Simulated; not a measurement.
# Mn2S2, HSE06: a self-consistent calculation at fixed positions

Program: an electronic-structure code (development build), plane waves with its own PAW datasets. The cell is strained, with displaced atoms. It was generated, and needn't be a real material.

## Input

Lengths are in Å, energies in eV and positions fractional. Keys for the starting density, mixing and convergence are left out.

```yaml
crystal:
  lattice:
    - [-2.801352, 5.406028, 2.670483]
    - [2.680113, -0.022375, 2.593995]
    - [2.681653, 2.655122, -0.023915]
  atoms:
    - { symbol: Mn, position: [0.013476, 0.994175, 0.991206], spin: 4.5 }
    - { symbol: Mn, position: [0.521653, 0.5065, 0.974628], spin: -4.5 }
    - { symbol: S, position: [0.282189, 0.817917, 0.431696], spin: 0.0 }
    - { symbol: S, position: [0.798181, 0.206146, 0.622374], spin: 0.0 }
kpoints:
  mp_grid: { grid: [2, 3, 4], shift: [0, 0, 0] }
magnetization:
  spin_polarized: true
scf:
  occupations: { method: cold, width: 0.0354 }
hamiltonian:
  pseudopotentials: { kind: paw }
  xc: hse06
basis:
  ecutwfc: 420
```

## Result

The hybrid ran on the mesh above. Its free energy and density were then corrected to a 3×6×6 mesh, by adding the change that a PBE run showed between the two meshes.

- Free energy: -9605.1284 eV per cell, -2401.2821 eV per atom (its zero depends on the PAW datasets)
- Valence electrons: 42
- k-points at the start of the run: 14
- Spin: collinear
- Total spin moment of the cell: about 0.0 μB

Electrons near each atom are the smooth valence density's integral over a sphere (radii in Å: Mn 1.40, S 1.32). The spheres may overlap, only waves up to 11 Å⁻¹ are summed, and the values aren't ionic charges. The spin moments are the program's own, from other spheres that don't overlap.

| Atom | Electrons | Spin moment, μB |
|---|---|---|
| Mn 1 | 14.02 | 4.10 |
| Mn 2 | 13.81 | -4.36 |
| S 3 | 5.41 | -0.01 |
| S 4 | 5.54 | 0.02 |

Long-wave Fourier components of the smooth valence density, as its integral over the cell times exp(-iG·r), in electrons:

| h k l | d, Å | Re | Im |
|---|---|---|---|
| 1 0 0 | 6.276 | 0.58 | 0.55 |
| 0 1 1 | 3.218 | 1.49 | -0.64 |
| 1 0 1 | 3.217 | -3.38 | 0.97 |
| 0 1 0 | 3.163 | 2.07 | 0.64 |
| 2 0 0 | 3.138 | 15.5 | -1.76 |
| 0 0 1 | 3.082 | 16.2 | 3.06 |
| 1 -1 0 | 3.078 | 15.7 | -1.33 |
| 1 1 1 | 3.046 | 16.2 | 2.48 |
| 1 -1 -1 | 2.710 | 23.2 | -4.18 |
| 2 0 1 | 2.684 | 21.6 | -4.19 |
| 1 1 0 | 2.624 | 22.4 | -3.35 |
| 2 -1 0 | 2.486 | -1.39 | 0.90 |
| 1 0 -1 | 2.465 | 2.15 | 1.21 |
| 2 1 1 | 2.427 | -0.76 | 1.48 |

This state isn't known to be the ground state.
